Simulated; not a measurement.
# Ca2Cu2F8, BLYP: a self-consistent calculation at fixed positions

Program: an electronic-structure code (development build), plane waves with its own PAW datasets. The cell is a slab in vacuum. It was generated, and needn't be a real material.

## Input

Lengths are in Å, energies in eV and positions fractional. Keys for the starting density, mixing and convergence are left out.

```yaml
crystal:
  lattice:
    - [7.62733, 0.0, 0.0]
    - [-3.593941, 9.35385, 0.0]
    - [0.0, 0.0, 9.29204]
  atoms:
    - { symbol: Ca, position: [0.982525, 0.786819, 0.188837] }
    - { symbol: Ca, position: [0.490269, 0.801265, 0.199708] }
    - { symbol: Cu, position: [0.915583, 0.12046, 0.068079], spin: 1.0 }
    - { symbol: Cu, position: [0.383156, 0.107535, 0.098042], spin: 1.0 }
    - { symbol: F, position: [0.271197, 0.823052, 0.049586] }
    - { symbol: F, position: [0.160208, 0.025863, 0.213089] }
    - { symbol: F, position: [0.776992, 0.90596, 0.085187] }
    - { symbol: F, position: [0.532052, 0.030622, 0.197888] }
    - { symbol: F, position: [0.290039, 0.516688, 0.197451] }
    - { symbol: F, position: [0.556729, 0.436945, 0.107539] }
    - { symbol: F, position: [0.925014, 0.525107, 0.218863] }
    - { symbol: F, position: [0.990061, 0.312228, 0.03498] }
kpoints:
  mp_grid: { grid: [3, 2, 1], shift: [0.5, 0.0, 0.0] }
magnetization:
  spin_polarized: true
scf:
  occupations: { method: fermi_dirac }
hamiltonian:
  pseudopotentials: { kind: paw }
  xc: blyp
basis:
  ecutwfc: 420
```

## Result

- Free energy: -23400.4333 eV per cell, -1950.0361 eV per atom (its zero depends on the PAW datasets)
- Energy extrapolated to zero smearing: -23400.3089 eV per cell
- Valence electrons: 114
- k-points at the start of the run: 4
- Spin: collinear
- Total spin moment of the cell: about 1.9 μB

Electrons near each atom are the smooth valence density's integral over a sphere (radii in Å: Ca 1.40, Cu 1.40, F 0.96). The spheres may overlap, only waves up to 11 Å⁻¹ are summed, and the values aren't ionic charges. The spin moments are the program's own, from other spheres that don't overlap.

| Atom | Electrons | Spin moment, μB |
|---|---|---|
| Ca 1 | 8.28 | 0.00 |
| Ca 2 | 8.39 | 0.00 |
| Cu 3 | 18.37 | 0.22 |
| Cu 4 | 18.40 | 0.32 |
| F 5 | 6.66 | 0.00 |
| F 6 | 6.68 | 0.03 |
| F 7 | 6.68 | 0.00 |
| F 8 | 6.71 | 0.03 |
| F 9 | 6.46 | 0.42 |
| F 10 | 6.42 | 0.53 |
| F 11 | 6.51 | 0.26 |
| F 12 | 6.58 | 0.11 |

Long-wave Fourier components of the smooth valence density, as its integral over the cell times exp(-iG·r), in electrons:

| h k l | d, Å | Re | Im |
|---|---|---|---|
| 0 1 0 | 9.354 | 31.5 | -6.85 |
| 0 0 1 | 9.292 | 70.0 | -73.0 |
| 1 0 0 | 7.120 | 4.26 | -7.85 |
| 1 -1 0 | 7.004 | -5.12 | 1.38 |
| 0 1 1 | 6.592 | 28.3 | -30.1 |
| 0 1 -1 | 6.592 | 21.4 | 2.94 |
| 1 0 1 | 5.652 | -2.60 | -0.17 |
| 1 0 -1 | 5.652 | 12.0 | -4.17 |
| 1 -1 1 | 5.593 | -6.02 | 9.11 |
| 1 -1 -1 | 5.593 | 4.19 | 1.82 |
| 1 1 0 | 4.884 | -1.49 | -7.68 |
| 1 -2 0 | 4.773 | -2.32 | 1.21 |
| 0 2 0 | 4.677 | 15.8 | -12.6 |
| 0 0 2 | 4.646 | -1.21 | -69.3 |

This state isn't known to be the ground state.
